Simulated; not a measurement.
# La3Be7Os2, a composed functional: a self-consistent calculation at fixed positions

Program: an electronic-structure code (development build), plane waves with its own PAW datasets. The cell is a slab in vacuum. It was generated, and needn't be a real material.

## Input

Lengths are in Å, energies in eV and positions fractional. Keys for the starting density, mixing and convergence are left out.

```yaml
crystal:
  lattice:
    - [3.965163, 0.0, 0.0]
    - [-0.169733, -11.920501, 0.0]
    - [0.0, 0.0, 14.487622]
  atoms:
    - { symbol: La, position: [0.993282, 0.643412, 0.066982] }
    - { symbol: La, position: [0.014719, 0.417107, 0.221283] }
    - { symbol: Be, position: [0.536481, 0.823887, 0.026846] }
    - { symbol: Be, position: [0.509154, 0.227241, 0.261116] }
    - { symbol: La, position: [0.49771, 0.031812, 0.148115] }
    - { symbol: Be, position: [0.002213, 0.01559, 0.010963] }
    - { symbol: Be, position: [0.467119, 0.454932, 0.088794] }
    - { symbol: Be, position: [0.469604, 0.598176, 0.210834] }
    - { symbol: Be, position: [0.991788, 0.204324, 0.119476] }
    - { symbol: Be, position: [0.019141, 0.849421, 0.167505] }
    - { symbol: Os, position: [0.502978, 0.271572, 0.109579] }
    - { symbol: Os, position: [0.482685, 0.773576, 0.181776] }
kpoints:
  mp_grid: { grid: [5, 2, 1], shift: [0.0, 0.0, 0.0] }
magnetization:
  spin_polarized: false
scf:
  occupations: { method: cold, width: 0.0251 }
  lower_state_search: "off"
hamiltonian:
  pseudopotentials: { kind: paw }
  xc: { exchange: { rpbe: 0.18, b88: 0.82 }, correlation: lyp }
basis:
  ecutwfc: 420
```

## Result

- Free energy: -42250.5016 eV per cell, -3520.8751 eV per atom (its zero depends on the PAW datasets)
- Energy extrapolated to zero smearing: -42250.5011 eV per cell
- Valence electrons: 79
- k-points at the start of the run: 6
- Spin: not polarised

Electrons near each atom are the smooth valence density's integral over a sphere (radii in Å: La 1.40, Be 1.31, Os 1.40). The spheres may overlap, only waves up to 11 Å⁻¹ are summed, and the values aren't ionic charges.

| Atom | Electrons |
|---|---|
| La 1 | 8.32 |
| La 2 | 8.32 |
| Be 3 | 1.61 |
| Be 4 | 1.70 |
| La 5 | 8.37 |
| Be 6 | 1.32 |
| Be 7 | 1.99 |
| Be 8 | 2.08 |
| Be 9 | 2.40 |
| Be 10 | 2.33 |
| Os 11 | 15.08 |
| Os 12 | 15.06 |

Long-wave Fourier components of the smooth valence density, as its integral over the cell times exp(-iG·r), in electrons:

| h k l | d, Å | Re | Im |
|---|---|---|---|
| 0 0 1 | 14.488 | 44.2 | -55.1 |
| 0 1 0 | 11.921 | -3.65 | 0.76 |
| 0 1 1 | 9.205 | -0.11 | 3.26 |
| 0 1 -1 | 9.205 | -0.73 | -2.67 |
| 0 0 2 | 7.244 | -11.6 | -49.6 |
| 0 1 2 | 6.191 | 0.31 | -2.84 |
| 0 1 -2 | 6.191 | 2.28 | -1.53 |
| 0 2 0 | 5.960 | -17.8 | 4.17 |
| 0 2 1 | 5.512 | -4.95 | 11.0 |
| 0 2 -1 | 5.512 | -17.6 | -14.3 |
| 0 0 3 | 4.829 | -27.6 | -12.1 |
| 0 2 2 | 4.603 | 2.67 | 5.64 |
| 0 2 -2 | 4.603 | -0.01 | -23.9 |
| 0 1 3 | 4.476 | -10.5 | -3.06 |

This state isn't known to be the ground state.
